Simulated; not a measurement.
# Mn2, LDA: a self-consistent calculation at fixed positions

Program: an electronic-structure code (development build), plane waves with its own PAW datasets. The cell is a known structure type with other elements put in, at an estimated volume. It was generated, and needn't be a real material.

## Input

Lengths are in Å, energies in eV and positions fractional. Keys for the starting density, mixing and convergence are left out.

```yaml
crystal:
  lattice:
    - [2.99330503, 0.0, 0.0]
    - [0.0, 2.99330503, 0.0]
    - [0.0, 0.0, 2.99330503]
  atoms:
    - { symbol: Mn, position: [0.0, 0.0, 0.0], spin: 3.85, spin_axis: [0.0, 0.0, 1.0] }
    - { symbol: Mn, position: [0.5, 0.5, 0.5], spin: 3.85, spin_axis: [0.86603, 0.0, -0.5] }
kpoints:
  mp_grid: { grid: [6, 6, 6], shift: [0.5, 0.5, 0.5] }
magnetization:
  noncollinear: true
  spin_orbit: false
scf:
  occupations: { method: fermi_dirac }
hamiltonian:
  pseudopotentials: { kind: paw }
  xc: lda
basis:
  ecutwfc: 420
```

## Result

The moments were held by a constraint that the input above leaves out: spin_locking {"lock_directions": true}.

- Free energy: -7681.4873 eV per cell, -3840.7436 eV per atom (its zero depends on the PAW datasets)
- Energy extrapolated to zero smearing: -7681.4119 eV per cell
- Valence electrons: 30
- k-points at the start of the run: 10
- Spin: spinor wavefunctions
- Total spin moment of the cell: about (2.1, 0.0, 1.2) μB

Electrons near each atom are the smooth valence density's integral over a sphere (radii in Å: Mn 1.40). The spheres may overlap, only waves up to 11 Å⁻¹ are summed, and the values aren't ionic charges. The spin moments are the program's own, under a smooth weight round each atom that overlaps its neighbours', so an atom can show some of a neighbour's spin and they needn't add up to the total.

| Atom | Electrons | Spin moment (x, y, z), μB |
|---|---|---|
| Mn 1 | 14.58 | 0.04, 0.00, 2.23 |
| Mn 2 | 14.58 | 1.95, 0.00, -1.09 |

Long-wave Fourier components of the smooth valence density, as its integral over the cell times exp(-iG·r), in electrons:

| h k l | d, Å | Re | Im |
|---|---|---|---|
| 0 1 1 | 2.117 | 15.7 | 0.00 |
| 0 1 -1 | 2.117 | 15.7 | 0.00 |
| 1 0 1 | 2.117 | 15.7 | 0.00 |
| 1 0 -1 | 2.117 | 15.7 | 0.00 |
| 1 1 0 | 2.117 | 15.7 | 0.00 |
| 1 -1 0 | 2.117 | 15.7 | 0.00 |
| 0 0 2 | 1.497 | 10.4 | 0.00 |
| 0 2 0 | 1.497 | 10.4 | 0.00 |
| 2 0 0 | 1.497 | 10.4 | 0.00 |
| 1 1 2 | 1.222 | 7.08 | 0.00 |
| 1 1 -2 | 1.222 | 7.08 | 0.00 |
| 1 2 1 | 1.222 | 7.08 | 0.00 |
| 1 2 -1 | 1.222 | 7.08 | 0.00 |
| 1 -2 1 | 1.222 | 7.08 | 0.00 |
